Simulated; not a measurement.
# Eu4Ag4, a composed functional: a self-consistent calculation at fixed positions

Program: an electronic-structure code (development build), plane waves with its own PAW datasets. The cell is a slab in vacuum. It was generated, and needn't be a real material.

## Input

Lengths are in Å, energies in eV and positions fractional. Keys for the starting density, mixing and convergence are left out.

```yaml
crystal:
  lattice:
    - [4.690896, 0.0, 0.0]
    - [0.159803, 6.162434, 0.0]
    - [0.0, 0.0, 16.449994]
  atoms:
    - { symbol: Eu, position: [0.306615, 0.120681, 0.384919], spin: 7.0 }
    - { symbol: Eu, position: [0.814024, 0.630887, 0.462336], spin: 7.0 }
    - { symbol: Eu, position: [0.282139, 0.425765, 0.128667], spin: 7.0 }
    - { symbol: Eu, position: [0.746443, 0.877232, 0.212425], spin: 7.0 }
    - { symbol: Ag, position: [0.310029, 0.598306, 0.321784], spin: 0.0 }
    - { symbol: Ag, position: [0.724634, 0.100076, 0.031667], spin: 0.0 }
    - { symbol: Ag, position: [0.238885, 0.896787, 0.079447], spin: 0.0 }
    - { symbol: Ag, position: [0.802438, 0.342945, 0.271347], spin: 0.0 }
kpoints:
  mp_grid: { grid: [4, 3, 1], shift: [0.5, 0.5, 0.0] }
magnetization:
  spin_polarized: true
scf:
  occupations: { method: fermi_dirac, width: 0.1241 }
hamiltonian:
  pseudopotentials: { kind: paw }
  xc: { exchange: { slater: 0.19, pbe: 0.81 }, correlation: pbesol }
basis:
  ecutwfc: 420
```

## Result

- Free energy: -65163.1905 eV per cell, -8145.3988 eV per atom (its zero depends on the PAW datasets)
- Energy extrapolated to zero smearing: -65162.9386 eV per cell
- Valence electrons: 144
- k-points at the start of the run: 6
- Spin: collinear
- Total spin moment of the cell: about 28.8 μB

Electrons near each atom are the smooth valence density's integral over a sphere (radii in Å: Eu 1.40, Ag 1.40). The spheres may overlap, only waves up to 11 Å⁻¹ are summed, and the values aren't ionic charges. The spin moments are the program's own, from other spheres that don't overlap.

| Atom | Electrons | Spin moment, μB |
|---|---|---|
| Eu 1 | 14.75 | 6.87 |
| Eu 2 | 14.74 | 6.96 |
| Eu 3 | 14.73 | 6.78 |
| Eu 4 | 14.75 | 6.76 |
| Ag 5 | 18.06 | 0.01 |
| Ag 6 | 17.99 | -0.01 |
| Ag 7 | 18.07 | 0.00 |
| Ag 8 | 18.06 | 0.01 |

Long-wave Fourier components of the smooth valence density, as its integral over the cell times exp(-iG·r), in electrons:

| h k l | d, Å | Re | Im |
|---|---|---|---|
| 0 0 1 | 16.450 | 11.0 | -91.0 |
| 0 0 2 | 8.225 | -1.10 | -3.12 |
| 0 1 0 | 6.162 | 2.35 | 0.07 |
| 0 1 1 | 5.771 | 26.6 | -0.69 |
| 0 1 -1 | 5.771 | 29.0 | -15.2 |
| 0 0 3 | 5.483 | 15.7 | -26.2 |
| 0 1 2 | 4.932 | 24.6 | -12.6 |
| 0 1 -2 | 4.932 | 17.6 | 19.1 |
| 1 0 0 | 4.689 | -4.49 | 0.10 |
| 1 0 1 | 4.510 | -7.56 | 1.87 |
| 1 0 -1 | 4.510 | 1.64 | -6.15 |
| 0 0 4 | 4.112 | 4.00 | -23.1 |
| 0 1 3 | 4.096 | 12.3 | -33.2 |
| 0 1 -3 | 4.096 | 6.53 | 1.55 |

This state isn't known to be the ground state.
